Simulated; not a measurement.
# Ru2F6, PBE +U: a self-consistent calculation at fixed positions

Program: an electronic-structure code (development build), plane waves with its own PAW datasets. The cell is strained, with displaced atoms. It was generated, and needn't be a real material.

## Input

Lengths are in Å, energies in eV and positions fractional. Keys for the starting density, mixing and convergence are left out.

```yaml
crystal:
  lattice:
    - [0.014724, -2.804894, 4.017863]
    - [2.277454, -1.597626, -3.993072]
    - [3.071531, 1.552979, 3.982065]
  atoms:
    - { symbol: Ru, position: [0.000667, 0.997747, 0.003294] }
    - { symbol: Ru, position: [0.500335, 0.495418, 0.500128] }
    - { symbol: F, position: [0.39418, 0.900012, 0.756072] }
    - { symbol: F, position: [0.104666, 0.253568, 0.738202] }
    - { symbol: F, position: [0.745956, 0.588536, 0.750332] }
    - { symbol: F, position: [0.599793, 0.101439, 0.241992] }
    - { symbol: F, position: [0.892296, 0.748573, 0.255826] }
    - { symbol: F, position: [0.250051, 0.386332, 0.244007] }
kpoints:
  mp_grid: { grid: [5, 5, 4], shift: [0.5, 0.0, 0.5] }
magnetization:
  spin_polarized: true
scf:
  occupations: { method: methfessel_paxton, width: 0.225 }
hamiltonian:
  pseudopotentials: { kind: paw }
  xc: pbe
  hubbard:
    projectors: atomic
    sites: [{ species: Ru, l: d, u_eff: 2.69 }]
    double_counting: amf
basis:
  ecutwfc: 420
```

## Result

- Free energy: -16604.6678 eV per cell, -2075.5835 eV per atom (its zero depends on the PAW datasets)
- Energy extrapolated to zero smearing: -16604.6679 eV per cell
- Valence electrons: 74
- k-points at the start of the run: 50
- Spin: collinear
- Total spin moment of the cell: about 0.0 μB

Electrons near each atom are the smooth valence density's integral over a sphere (radii in Å: Ru 1.40, F 0.96). The spheres may overlap, only waves up to 11 Å⁻¹ are summed, and the values aren't ionic charges. The spin moments are the program's own, from other spheres that don't overlap.

| Atom | Electrons | Spin moment, μB |
|---|---|---|
| Ru 1 | 15.65 | 0.55 |
| Ru 2 | 15.76 | -0.54 |
| F 3 | 6.78 | 0.01 |
| F 4 | 6.78 | -0.01 |
| F 5 | 6.76 | -0.01 |
| F 6 | 6.78 | 0.00 |
| F 7 | 6.80 | 0.00 |
| F 8 | 6.79 | 0.00 |

Long-wave Fourier components of the smooth valence density, as its integral over the cell times exp(-iG·r), in electrons:

| h k l | d, Å | Re | Im |
|---|---|---|---|
| 0 0 1 | 4.492 | 0.10 | -0.24 |
| 1 0 0 | 4.087 | -0.33 | -0.12 |
| 0 1 0 | 4.078 | -0.16 | -0.99 |
| 1 -1 1 | 3.999 | -0.59 | -0.93 |
| 1 0 1 | 3.619 | 23.4 | -0.30 |
| 1 -1 0 | 3.589 | 24.0 | -1.17 |
| 0 1 -1 | 3.577 | 24.0 | 1.33 |
| 0 1 1 | 2.661 | 15.4 | -0.30 |
| 1 0 -1 | 2.648 | 14.0 | 0.06 |
| 1 -1 2 | 2.612 | 15.8 | -0.52 |
| 1 1 0 | 2.482 | 1.16 | -0.28 |
| 2 -1 1 | 2.449 | 1.28 | -0.79 |
| 1 -2 1 | 2.433 | 1.31 | -0.92 |
| 1 -1 -1 | 2.283 | -0.71 | 0.81 |

This state isn't known to be the ground state.
